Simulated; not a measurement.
# Dy2Nb2O8, PBEsol: a self-consistent calculation at fixed positions

Program: an electronic-structure code (development build), plane waves with its own PAW datasets. The cell is a known structure type with other elements put in, then strained and with its atoms displaced. It was generated, and needn't be a real material.

## Input

Lengths are in Å, energies in eV and positions fractional. Keys for the starting density, mixing and convergence are left out.

```yaml
crystal:
  lattice:
    - [-0.401375, 0.002244, 5.000964]
    - [5.386585, 0.004961, 0.001368]
    - [2.497713, 5.547196, 2.504063]
  atoms:
    - { symbol: Dy, position: [0.874194, 0.11548, 0.237971] }
    - { symbol: Dy, position: [0.125844, 0.865318, 0.766933] }
    - { symbol: Nb, position: [0.326222, 0.598477, 0.297476] }
    - { symbol: Nb, position: [0.639324, 0.399444, 0.714183] }
    - { symbol: O, position: [0.491743, 0.319708, 0.408117] }
    - { symbol: O, position: [0.077497, 0.792487, 0.412484] }
    - { symbol: O, position: [0.523416, 0.69927, 0.577012] }
    - { symbol: O, position: [0.925003, 0.235143, 0.570798] }
    - { symbol: O, position: [0.756777, 0.460489, 0.918479] }
    - { symbol: O, position: [0.287676, 0.178418, 0.906625] }
    - { symbol: O, position: [0.214614, 0.537971, 0.076776] }
    - { symbol: O, position: [0.708557, 0.847318, 0.090467] }
kpoints:
  mp_grid: { grid: [4, 4, 3], shift: [0.0, 0.0, 0.0] }
magnetization:
  spin_polarized: false
scf:
  occupations: { method: fermi_dirac, width: 0.033 }
  lower_state_search: "off"
hamiltonian:
  pseudopotentials: { kind: paw }
  xc: pbesol
basis:
  ecutwfc: 420
```

## Result

- Free energy: -34476.9376 eV per cell, -2873.0781 eV per atom (its zero depends on the PAW datasets)
- Energy extrapolated to zero smearing: -34476.7406 eV per cell
- Valence electrons: 114
- k-points at the start of the run: 26
- Spin: not polarised

Electrons near each atom are the smooth valence density's integral over a sphere (radii in Å: Dy 1.40, Nb 1.40, O 0.95). The spheres may overlap, only waves up to 11 Å⁻¹ are summed, and the values aren't ionic charges.

| Atom | Electrons |
|---|---|
| Dy 1 | 17.90 |
| Dy 2 | 17.81 |
| Nb 3 | 12.59 |
| Nb 4 | 13.14 |
| O 5 | 5.77 |
| O 6 | 5.79 |
| O 7 | 5.82 |
| O 8 | 5.74 |
| O 9 | 5.79 |
| O 10 | 5.82 |
| O 11 | 5.74 |
| O 12 | 5.70 |

Long-wave Fourier components of the smooth valence density, as its integral over the cell times exp(-iG·r), in electrons:

| h k l | d, Å | Re | Im |
|---|---|---|---|
| 0 0 1 | 5.544 | -2.42 | -0.60 |
| 0 1 1 | 4.836 | -2.32 | -2.32 |
| 0 1 0 | 4.829 | 0.01 | 0.81 |
| 1 0 1 | 4.561 | 9.71 | -2.07 |
| 1 0 0 | 4.557 | 9.58 | -0.52 |
| 1 -1 0 | 3.814 | 4.44 | 0.09 |
| 1 1 1 | 3.522 | 4.21 | 1.22 |
| 1 -1 -1 | 3.143 | -37.1 | -0.86 |
| 1 -1 1 | 3.142 | 39.9 | -0.73 |
| 0 1 2 | 3.047 | -10.1 | -1.58 |
| 0 1 -1 | 3.042 | 6.87 | 1.47 |
| 1 1 2 | 2.976 | -40.2 | -0.14 |
| 1 0 2 | 2.974 | 2.19 | 0.84 |
| 1 0 -1 | 2.971 | -2.00 | 1.49 |

This state isn't known to be the ground state.
